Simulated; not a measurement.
# Si2HoCr2, PBE: a self-consistent calculation at fixed positions

Program: an electronic-structure code (development build), plane waves with its own PAW datasets. The cell matches entry 1521632 of the Crystallography Open Database, at 1.035 times its volume per atom.

## Input

Lengths are in Å, energies in eV and positions fractional. Keys for the starting density, mixing and convergence are left out.

```yaml
crystal:
  lattice:
    - [0.0, 3.93773, 0.0]
    - [3.93773, 0.0, 0.0]
    - [1.968865, 1.968865, -5.363544]
  atoms:
    - { symbol: Si, position: [0.3861, 0.3861, 0.2278] }
    - { symbol: Si, position: [0.6139, 0.6139, 0.7722] }
    - { symbol: Ho, position: [0.0, 0.0, 0.0] }
    - { symbol: Cr, position: [0.75, 0.25, 0.5] }
    - { symbol: Cr, position: [0.25, 0.75, 0.5] }
kpoints:
  mp_grid: { grid: [5, 5, 4], shift: [0.0, 0.0, 0.0] }
magnetization:
  spin_polarized: false
scf:
  occupations: { method: fermi_dirac }
  lower_state_search: "off"
hamiltonian:
  pseudopotentials: { kind: paw }
  xc: pbe
basis:
  ecutwfc: 420
```

## Result

- Free energy: -19345.8463 eV per cell, -3869.1693 eV per atom (its zero depends on the PAW datasets)
- Energy extrapolated to zero smearing: -19345.4380 eV per cell
- Valence electrons: 57
- k-points at the start of the run: 33
- Spin: not polarised

Electrons near each atom are the smooth valence density's integral over a sphere (radii in Å: Si 1.40, Ho 1.40, Cr 1.40). The spheres may overlap, only waves up to 11 Å⁻¹ are summed, and the values aren't ionic charges.

| Atom | Electrons |
|---|---|
| Si 1 | 3.71 |
| Si 2 | 3.71 |
| Ho 3 | 18.97 |
| Cr 4 | 13.51 |
| Cr 5 | 13.51 |

Long-wave Fourier components of the smooth valence density, as its integral over the cell times exp(-iG·r), in electrons:

| h k l | d, Å | Re | Im |
|---|---|---|---|
| 0 0 1 | 5.364 | -5.78 | 0.00 |
| 0 1 0 | 3.696 | 12.7 | 0.00 |
| 0 1 1 | 3.696 | 12.7 | 0.00 |
| 1 0 0 | 3.696 | 12.7 | 0.00 |
| 1 0 1 | 3.696 | 12.7 | 0.00 |
| 1 1 1 | 2.784 | -3.19 | 0.00 |
| 1 -1 0 | 2.784 | -3.19 | 0.00 |
| 0 0 2 | 2.682 | 28.1 | 0.00 |
| 0 1 2 | 2.647 | 13.2 | 0.00 |
| 0 1 -1 | 2.647 | 13.2 | 0.00 |
| 1 0 2 | 2.647 | 13.2 | 0.00 |
| 1 0 -1 | 2.647 | 13.2 | 0.00 |
| 1 1 0 | 2.471 | 27.9 | 0.00 |
| 1 1 2 | 2.471 | 27.9 | 0.00 |

This state isn't known to be the ground state.
